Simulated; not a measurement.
# Co2F4, a composed functional: a self-consistent calculation at fixed positions

Program: an electronic-structure code (development build), plane waves with its own PAW datasets. The cell is a known structure type with other elements put in, at an estimated volume. It was generated, and needn't be a real material.

## Input

Lengths are in Å, energies in eV and positions fractional. Keys for the starting density, mixing and convergence are left out.

```yaml
crystal:
  lattice:
    - [3.21908, 0.0, 0.0]
    - [0.0, 4.444841, 0.0]
    - [0.523915, 0.0, 4.466068]
  atoms:
    - { symbol: Co, position: [0.0, 0.0, 0.0], spin: 3.0 }
    - { symbol: Co, position: [0.5, 0.5, 0.5], spin: -3.0 }
    - { symbol: F, position: [0.9607, 0.2968, 0.2951], spin: 0.0 }
    - { symbol: F, position: [0.5393, 0.7968, 0.2049], spin: 0.0 }
    - { symbol: F, position: [0.0393, 0.7032, 0.7049], spin: 0.0 }
    - { symbol: F, position: [0.4607, 0.2032, 0.7951], spin: 0.0 }
kpoints:
  mp_grid: { grid: [3, 2, 2], shift: [0, 0, 0] }
magnetization:
  spin_polarized: true
scf:
  occupations: { method: fermi_dirac, width: 0.0105 }
hamiltonian:
  pseudopotentials: { kind: paw }
  xc: { preset: r2scan0, exx: 0.275 }
basis:
  ecutwfc: 500
```

## Result

The hybrid ran on the mesh above. Its free energy and density were then corrected to a 6×4×4 mesh, by adding the change that an r2SCAN run showed between the two meshes.

- Free energy: -13499.0123 eV per cell, -2249.8354 eV per atom (its zero depends on the PAW datasets)
- Valence electrons: 62
- k-points at the start of the run: 8
- Spin: collinear
- Total spin moment of the cell: about 0.0 μB

Electrons near each atom are the smooth valence density's integral over a sphere (radii in Å: Co 1.39, F 0.96). The spheres may overlap, only waves up to 11 Å⁻¹ are summed, and the values aren't ionic charges. The spin moments are the program's own, from other spheres that don't overlap.

| Atom | Electrons | Spin moment, μB |
|---|---|---|
| Co 1 | 17.05 | 2.57 |
| Co 2 | 17.05 | -2.57 |
| F 3 | 6.85 | -0.01 |
| F 4 | 6.85 | 0.01 |
| F 5 | 6.85 | -0.01 |
| F 6 | 6.85 | 0.01 |

Long-wave Fourier components of the smooth valence density, as the integral over the cell of the density times exp(-iG·r), in electrons:

| h k l | d, Å | Re | Im |
|---|---|---|---|
| 0 1 1 | 3.151 | 27.2 | 0.00 |
| 0 1 -1 | 3.151 | 27.2 | 0.00 |
| 1 0 1 | 2.756 | 23.0 | 0.00 |
| 1 1 0 | 2.595 | 17.4 | 0.00 |
| 1 -1 0 | 2.595 | 17.4 | 0.00 |
| 1 0 -1 | 2.467 | 12.5 | 0.00 |
| 1 1 1 | 2.342 | -17.9 | 0.00 |
| 1 -1 1 | 2.342 | 17.9 | 0.00 |
| 0 0 2 | 2.233 | 5.88 | 0.00 |
| 0 2 0 | 2.222 | 6.09 | 0.00 |
| 1 1 -1 | 2.157 | 14.4 | 0.00 |
| 1 -1 -1 | 2.157 | -14.4 | 0.00 |
| 0 1 2 | 1.995 | 8.27 | 0.00 |
| 0 1 -2 | 1.995 | -8.27 | 0.00 |

This state isn't known to be the ground state. The atoms' spin moments are those before the correction to the finer mesh. A hybrid can settle in a wrong state on a partly filled d or f shell, so these values are doubtful.
